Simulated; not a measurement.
# Cl6Bi2, PBE: a self-consistent calculation at fixed positions

Program: an electronic-structure code (development build), plane waves with its own PAW datasets. The cell is a known structure type with other elements put in, at an estimated volume. It was generated, and needn't be a real material.

## Input

Lengths are in Å, energies in eV and positions fractional. Keys for the starting density, mixing and convergence are left out.

```yaml
crystal:
  lattice:
    - [7.435694, 0.0, 0.0]
    - [-3.717847, 6.4395, 0.0]
    - [0.0, 0.0, 4.244651]
  atoms:
    - { symbol: Cl, position: [0.3877, 0.3019, 0.25] }
    - { symbol: Cl, position: [0.0858, 0.3877, 0.75] }
    - { symbol: Cl, position: [0.6981, 0.0858, 0.25] }
    - { symbol: Cl, position: [0.6123, 0.6981, 0.75] }
    - { symbol: Cl, position: [0.9142, 0.6123, 0.25] }
    - { symbol: Cl, position: [0.3019, 0.9142, 0.75] }
    - { symbol: Bi, position: [0.3333, 0.6667, 0.25] }
    - { symbol: Bi, position: [0.6666, 0.3333, 0.75] }
kpoints:
  mp_grid: { grid: [3, 3, 4], shift: [0.0, 0.0, 0.5] }
magnetization:
  spin_polarized: false
scf:
  occupations: { method: fermi_dirac, width: 0.0107 }
  lower_state_search: "off"
hamiltonian:
  pseudopotentials: { kind: paw }
  xc: pbe
basis:
  ecutwfc: 420
```

## Result

- Free energy: -31277.4186 eV per cell, -3909.6773 eV per atom (its zero depends on the PAW datasets)
- Energy extrapolated to zero smearing: -31277.4186 eV per cell
- Valence electrons: 72
- k-points at the start of the run: 10
- Spin: not polarised

Electrons near each atom are the smooth valence density's integral over a sphere (radii in Å: Cl 1.28, Bi 1.40). The spheres may overlap, only waves up to 11 Å⁻¹ are summed, and the values aren't ionic charges.

| Atom | Electrons |
|---|---|
| Cl 1 | 6.18 |
| Cl 2 | 6.19 |
| Cl 3 | 6.19 |
| Cl 4 | 6.18 |
| Cl 5 | 6.19 |
| Cl 6 | 6.19 |
| Bi 7 | 12.43 |
| Bi 8 | 12.43 |

Long-wave Fourier components of the smooth valence density, as the integral over the cell of the density times exp(-iG·r), in electrons:

| h k l | d, Å | Re | Im |
|---|---|---|---|
| 0 1 0 | 6.439 | -15.1 | 0.00 |
| 1 0 0 | 6.439 | -15.1 | 0.00 |
| 1 -1 0 | 6.439 | -15.1 | 0.00 |
| 1 1 0 | 3.718 | 8.60 | 0.01 |
| 1 -2 0 | 3.718 | 8.60 | 0.01 |
| 2 -1 0 | 3.718 | 8.60 | 0.01 |
| 0 1 1 | 3.544 | 8.65 | 0.00 |
| 0 1 -1 | 3.544 | -8.65 | 0.00 |
| 1 0 1 | 3.544 | -8.65 | 0.00 |
| 1 0 -1 | 3.544 | 8.65 | 0.00 |
| 1 -1 1 | 3.544 | 8.65 | 0.00 |
| 1 -1 -1 | 3.544 | -8.65 | 0.00 |
| 0 2 0 | 3.220 | -9.42 | 0.00 |
| 2 0 0 | 3.220 | -9.42 | -0.01 |

This state isn't known to be the ground state.
